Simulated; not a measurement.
# Dy2S2, PBE +U: a self-consistent calculation at fixed positions

Program: an electronic-structure code (development build), plane waves with its own PAW datasets. The cell is a known structure type with other elements put in, at an estimated volume. It was generated, and needn't be a real material.

## Input

Lengths are in Å, energies in eV and positions fractional. Keys for the starting density, mixing and convergence are left out.

```yaml
crystal:
  lattice:
    - [5.72824827, 2.86412414, 2.86412414]
    - [2.86412414, 5.72824827, 2.86412414]
    - [2.86412414, 2.86412414, 5.72824827]
  atoms:
    - { symbol: Dy, position: [0.0, 0.0, 0.0], spin: 5.0 }
    - { symbol: Dy, position: [0.5, 0.5, 0.5], spin: -5.0 }
    - { symbol: S, position: [0.25, 0.25, 0.25] }
    - { symbol: S, position: [0.75, 0.75, 0.75] }
kpoints:
  mp_grid: { grid: [5, 5, 5], shift: [0.5, 0.5, 0.5] }
magnetization:
  spin_polarized: true
scf:
  occupations: { method: fermi_dirac }
hamiltonian:
  pseudopotentials: { kind: paw }
  xc: pbe
  hubbard:
    sites: [{ species: Dy, l: f, u_eff: 2.6 }]
    projectors: all-electron-ortho-atomic
basis:
  ecutwfc: 420
```

## Result

- Free energy: -23022.5631 eV per cell, -5755.6408 eV per atom (its zero depends on the PAW datasets)
- Energy extrapolated to zero smearing: -23022.4935 eV per cell
- Valence electrons: 52
- k-points at the start of the run: 63 (the crystal's symmetry wasn't imposed)
- Spin: collinear
- Total spin moment of the cell: about 0.0 μB

Electrons near each atom are the smooth valence density's integral over a sphere (radii in Å: Dy 1.40, S 1.32). The spheres may overlap, only waves up to 11 Å⁻¹ are summed, and the values aren't ionic charges. The spin moments are the program's own, from other spheres that don't overlap.

| Atom | Electrons | Spin moment, μB |
|---|---|---|
| Dy 1 | 17.87 | 4.34 |
| Dy 2 | 17.87 | -4.34 |
| S 3 | 5.42 | 0.00 |
| S 4 | 5.42 | 0.00 |

Long-wave Fourier components of the smooth valence density, as its integral over the cell times exp(-iG·r), in electrons:

| h k l | d, Å | Re | Im |
|---|---|---|---|
| 2 2 2 | 3.307 | 20.8 | 0.00 |
| 0 1 1 | 3.307 | 20.8 | 0.00 |
| 1 0 1 | 3.307 | 20.8 | 0.00 |
| 1 1 0 | 3.307 | 20.8 | 0.00 |
| 1 1 2 | 2.864 | 29.5 | 0.00 |
| 1 2 1 | 2.864 | 29.5 | 0.00 |
| 2 1 1 | 2.864 | 29.5 | 0.00 |
| 2 3 3 | 2.025 | 19.4 | 0.00 |
| 3 2 3 | 2.025 | 19.3 | 0.00 |
| 3 3 2 | 2.025 | 19.4 | 0.00 |
| 0 1 -1 | 2.025 | 19.4 | 0.00 |
| 1 0 -1 | 2.025 | 19.3 | 0.00 |
| 1 -1 0 | 2.025 | 19.4 | 0.00 |
| 3 3 4 | 1.727 | 13.7 | 0.00 |

This state isn't known to be the ground state. An open f shell has many self-consistent states, and a run often ends in a higher one.
